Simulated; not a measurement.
# Ge2Be2La2, PBE: a self-consistent calculation at fixed positions

Program: an electronic-structure code (development build), plane waves with its own PAW datasets. The cell is a known structure type with other elements put in, at an estimated volume. It was generated, and needn't be a real material.

## Input

Lengths are in Å, energies in eV and positions fractional. Keys for the starting density, mixing and convergence are left out.

```yaml
crystal:
  lattice:
    - [2.175259, 3.767659, 0.0]
    - [-2.175259, 3.767659, 0.0]
    - [0.0, 0.0, 7.536272]
  atoms:
    - { symbol: Ge, position: [0.3333, 0.3334, 0.4582] }
    - { symbol: Ge, position: [0.6666, 0.6667, 0.9582] }
    - { symbol: Be, position: [0.3333, 0.3334, 0.0014] }
    - { symbol: Be, position: [0.6666, 0.6667, 0.5014] }
    - { symbol: La, position: [0.0, 0.0, 0.25] }
    - { symbol: La, position: [0.0, 0.0, 0.75] }
kpoints:
  mp_grid: { grid: [5, 5, 3], shift: [0.0, 0.0, 0.5] }
magnetization:
  spin_polarized: false
scf:
  occupations: { method: fermi_dirac }
  lower_state_search: "off"
hamiltonian:
  pseudopotentials: { kind: paw }
  xc: pbe
basis:
  ecutwfc: 420
```

## Result

- Free energy: -21278.0380 eV per cell, -3546.3397 eV per atom (its zero depends on the PAW datasets)
- Energy extrapolated to zero smearing: -21277.9535 eV per cell
- Valence electrons: 54
- k-points at the start of the run: 24
- Spin: not polarised

Electrons near each atom are the smooth valence density's integral over a sphere (radii in Å: Ge 1.40, Be 1.31, La 1.40). The spheres may overlap, only waves up to 11 Å⁻¹ are summed, and the values aren't ionic charges.

| Atom | Electrons |
|---|---|
| Ge 1 | 13.09 |
| Ge 2 | 13.09 |
| Be 3 | 1.69 |
| Be 4 | 1.69 |
| La 5 | 8.29 |
| La 6 | 8.29 |

Long-wave Fourier components of the smooth valence density, as its integral over the cell times exp(-iG·r), in electrons:

| h k l | d, Å | Re | Im |
|---|---|---|---|
| 0 0 2 | 3.768 | 9.39 | 11.0 |
| 0 1 0 | 3.768 | -0.70 | 0.00 |
| 1 0 0 | 3.768 | -0.70 | 0.00 |
| 1 1 0 | 3.768 | -0.69 | 0.00 |
| 0 1 1 | 3.370 | -4.66 | 16.0 |
| 0 1 -1 | 3.370 | 4.67 | 16.0 |
| 1 0 1 | 3.370 | -4.67 | 16.0 |
| 1 0 -1 | 3.370 | 4.66 | 16.0 |
| 1 1 1 | 3.370 | 4.67 | -16.0 |
| 1 1 -1 | 3.370 | -4.67 | -16.0 |
| 0 1 2 | 2.664 | -14.4 | -4.52 |
| 0 1 -2 | 2.664 | -14.4 | 4.53 |
| 1 0 2 | 2.664 | -14.4 | -4.53 |
| 1 0 -2 | 2.664 | -14.4 | 4.52 |

This state isn't known to be the ground state.
